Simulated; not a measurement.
# Ag2As4Ce2, PBE: a self-consistent calculation at fixed positions

Program: an electronic-structure code (development build), plane waves with its own PAW datasets. The cell is disordered. It was generated, and needn't be a real material.

## Input

Lengths are in Å, energies in eV and positions fractional. Keys for the starting density, mixing and convergence are left out.

```yaml
crystal:
  lattice:
    - [5.208784, -0.66385, 0.940667]
    - [0.869458, 5.384991, -0.897281]
    - [0.158722, 0.163753, 6.117394]
  atoms:
    - { symbol: Ag, position: [0.632686, 0.586285, 0.685727] }
    - { symbol: Ag, position: [0.113447, 0.703671, 0.959584] }
    - { symbol: As, position: [0.092202, 0.139322, 0.673951] }
    - { symbol: As, position: [0.612846, 0.773183, 0.097676] }
    - { symbol: Ce, position: [0.819477, 0.265141, 0.143939] }
    - { symbol: Ce, position: [0.189144, 0.636089, 0.438805] }
    - { symbol: As, position: [0.290987, 0.110773, 0.276286] }
    - { symbol: As, position: [0.494436, 0.16674, 0.806903] }
kpoints:
  mp_grid: { grid: [4, 4, 3], shift: [0.5, 0.0, 0.0] }
magnetization:
  spin_polarized: false
scf:
  occupations: { method: fermi_dirac }
  lower_state_search: "off"
hamiltonian:
  pseudopotentials: { kind: paw }
  xc: pbe
basis:
  ecutwfc: 420
```

## Result

- Free energy: -47758.3634 eV per cell, -5969.7954 eV per atom (its zero depends on the PAW datasets)
- Energy extrapolated to zero smearing: -47758.1502 eV per cell
- Valence electrons: 122
- k-points at the start of the run: 24
- Spin: not polarised

Electrons near each atom are the smooth valence density's integral over a sphere (radii in Å: Ag 1.40, As 1.40, Ce 1.40). The spheres may overlap, only waves up to 11 Å⁻¹ are summed, and the values aren't ionic charges.

| Atom | Electrons |
|---|---|
| Ag 1 | 18.13 |
| Ag 2 | 18.10 |
| As 3 | 14.19 |
| As 4 | 14.20 |
| Ce 5 | 9.42 |
| Ce 6 | 9.42 |
| As 7 | 14.32 |
| As 8 | 13.99 |

Long-wave Fourier components of the smooth valence density, as its integral over the cell times exp(-iG·r), in electrons:

| h k l | d, Å | Re | Im |
|---|---|---|---|
| 0 0 1 | 5.945 | 14.2 | 12.7 |
| 0 1 0 | 5.477 | 1.29 | 5.58 |
| 1 0 0 | 5.226 | -7.12 | -10.3 |
| 1 0 1 | 4.385 | -7.25 | 3.53 |
| 0 1 -1 | 4.331 | 0.65 | 21.8 |
| 1 1 0 | 3.841 | -5.58 | -14.5 |
| 0 1 1 | 3.781 | 5.74 | 5.03 |
| 1 -1 0 | 3.724 | 6.44 | -15.1 |
| 1 0 -1 | 3.585 | 4.86 | 9.03 |
| 1 -1 1 | 3.554 | -8.07 | 10.4 |
| 1 1 1 | 3.306 | -3.26 | 22.8 |
| 1 1 -1 | 3.152 | -2.25 | 6.00 |
| 0 0 2 | 2.972 | -15.0 | -12.0 |
| 1 -1 -1 | 2.868 | -23.7 | -11.0 |

This state isn't known to be the ground state.
